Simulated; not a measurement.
# Rb2Pd3S4, PBE: a self-consistent calculation at fixed positions

Program: an electronic-structure code (development build), plane waves with its own PAW datasets. The cell is a known structure type with other elements put in, at an estimated volume. It was generated, and needn't be a real material.

## Input

Lengths are in Å, energies in eV and positions fractional. Keys for the starting density, mixing and convergence are left out.

```yaml
crystal:
  lattice:
    - [-3.229465, 5.478466, 0.0]
    - [3.229465, 0.0, 6.721734]
    - [3.229465, 5.478466, 0.0]
  atoms:
    - { symbol: Rb, position: [0.343, 0.686, 0.657] }
    - { symbol: Rb, position: [0.657, 0.314, 0.343] }
    - { symbol: Pd, position: [0.0, 0.0, 0.0] }
    - { symbol: S, position: [0.29, 0.24, 0.05] }
    - { symbol: S, position: [0.95, 0.24, 0.71] }
    - { symbol: S, position: [0.71, 0.76, 0.95] }
    - { symbol: S, position: [0.05, 0.76, 0.29] }
    - { symbol: Pd, position: [0.0, 0.0, 0.5] }
    - { symbol: Pd, position: [0.5, 0.0, 0.0] }
kpoints:
  mp_grid: { grid: [4, 3, 4], shift: [0.0, 0.0, 0.0] }
magnetization:
  spin_polarized: false
scf:
  occupations: { method: methfessel_paxton, width: 0.0633 }
  lower_state_search: "off"
hamiltonian:
  pseudopotentials: { kind: paw }
  xc: pbe
basis:
  ecutwfc: 420
```

## Result

- Free energy: -31067.8536 eV per cell, -3451.9837 eV per atom (its zero depends on the PAW datasets)
- Energy extrapolated to zero smearing: -31067.8536 eV per cell
- Valence electrons: 96
- k-points at the start of the run: 17
- Spin: not polarised

Electrons near each atom are the smooth valence density's integral over a sphere (radii in Å: Rb 1.40, Pd 1.40, S 1.32). The spheres may overlap, only waves up to 11 Å⁻¹ are summed, and the values aren't ionic charges.

| Atom | Electrons |
|---|---|
| Rb 1 | 7.44 |
| Rb 2 | 7.44 |
| Pd 3 | 17.27 |
| S 4 | 5.27 |
| S 5 | 5.27 |
| S 6 | 5.27 |
| S 7 | 5.27 |
| Pd 8 | 17.29 |
| Pd 9 | 17.29 |

Long-wave Fourier components of the smooth valence density, as the integral over the cell of the density times exp(-iG·r), in electrons:

| h k l | d, Å | Re | Im |
|---|---|---|---|
| 0 1 0 | 6.722 | 44.6 | 0.00 |
| 1 0 1 | 5.479 | -12.3 | 0.00 |
| 1 0 0 | 5.141 | 14.5 | 0.00 |
| 1 -1 0 | 5.141 | 14.5 | 0.00 |
| 0 0 1 | 5.141 | 14.5 | 0.00 |
| 0 1 1 | 5.141 | 14.5 | 0.00 |
| 1 1 1 | 4.247 | -19.2 | 0.00 |
| 1 -1 1 | 4.247 | -19.2 | 0.00 |
| 0 1 -1 | 3.490 | 18.5 | 0.00 |
| 0 2 1 | 3.490 | 18.5 | 0.00 |
| 1 1 0 | 3.490 | 18.5 | 0.00 |
| 1 -2 0 | 3.490 | 18.5 | 0.00 |
| 0 2 0 | 3.361 | 18.9 | 0.00 |
| 1 -1 -1 | 3.229 | 8.41 | 0.00 |

This state isn't known to be the ground state.
